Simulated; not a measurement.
# SC2Yb2, r2SCAN +U: a self-consistent calculation at fixed positions

Program: an electronic-structure code (development build), plane waves with its own PAW datasets. The cell is a known structure type with other elements put in, then strained and with its atoms displaced. It was generated, and needn't be a real material.

## Input

Lengths are in Å, energies in eV and positions fractional. Keys for the starting density, mixing and convergence are left out.

```yaml
crystal:
  lattice:
    - [1.901131, 3.289997, 0.003273]
    - [-1.889237, 3.28313, 0.004471]
    - [-0.002066, 0.007713, 6.534542]
  atoms:
    - { symbol: S, position: [0.027046, 0.954072, 0.987351] }
    - { symbol: C, position: [0.315645, 0.365885, 0.671786] }
    - { symbol: C, position: [0.712234, 0.730244, 0.364423] }
    - { symbol: Yb, position: [0.313733, 0.380652, 0.25027], spin: 1.0 }
    - { symbol: Yb, position: [0.717133, 0.541216, 0.7289], spin: 1.0 }
kpoints:
  mp_grid: { grid: [6, 6, 3], shift: [0.0, 0.5, 0.5] }
magnetization:
  spin_polarized: true
scf:
  occupations: { method: gaussian, width: 0.024 }
hamiltonian:
  pseudopotentials: { kind: paw }
  xc: r2scan
  hubbard:
    sites: [{ species: Yb, l: f, u_eff: 6.46 }]
    projectors: all-electron-ortho-atomic
basis:
  ecutwfc: 500
```

## Result

- Free energy: -29016.7646 eV per cell, -5803.3529 eV per atom (its zero depends on the PAW datasets)
- Energy extrapolated to zero smearing: -29016.7644 eV per cell
- Valence electrons: 62
- k-points at the start of the run: 54
- Spin: collinear
- Total spin moment of the cell: about 1.7 μB

Electrons near each atom are the smooth valence density's integral over a sphere (radii in Å: S 1.32, C 1.06, Yb 1.40). The spheres may overlap, only waves up to 11 Å⁻¹ are summed, and the values aren't ionic charges. The spin moments are the program's own, from other spheres that don't overlap.

| Atom | Electrons | Spin moment, μB |
|---|---|---|
| S 1 | 5.51 | -0.01 |
| C 2 | 3.72 | 0.24 |
| C 3 | 3.60 | -0.44 |
| Yb 4 | 22.17 | 0.94 |
| Yb 5 | 22.52 | 1.00 |

Long-wave Fourier components of the smooth valence density, as its integral over the cell times exp(-iG·r), in electrons:

| h k l | d, Å | Re | Im |
|---|---|---|---|
| 0 0 1 | 6.535 | -1.99 | 0.68 |
| 1 0 0 | 3.289 | -8.79 | 0.67 |
| 1 1 0 | 3.287 | -7.24 | 0.81 |
| 0 1 0 | 3.278 | -28.2 | -5.75 |
| 0 0 2 | 3.267 | -32.4 | -3.50 |
| 1 1 1 | 2.939 | 33.1 | 7.61 |
| 1 0 1 | 2.938 | -22.9 | -0.22 |
| 1 0 -1 | 2.937 | 30.5 | -5.74 |
| 1 1 -1 | 2.933 | -24.0 | -3.72 |
| 0 1 1 | 2.932 | -6.28 | -5.15 |
| 0 1 -1 | 2.928 | 17.2 | 4.17 |
| 1 1 2 | 2.320 | 5.66 | -0.87 |
| 1 0 2 | 2.319 | 10.5 | 1.15 |
| 1 0 -2 | 2.317 | 9.10 | -1.11 |

This state isn't known to be the ground state.
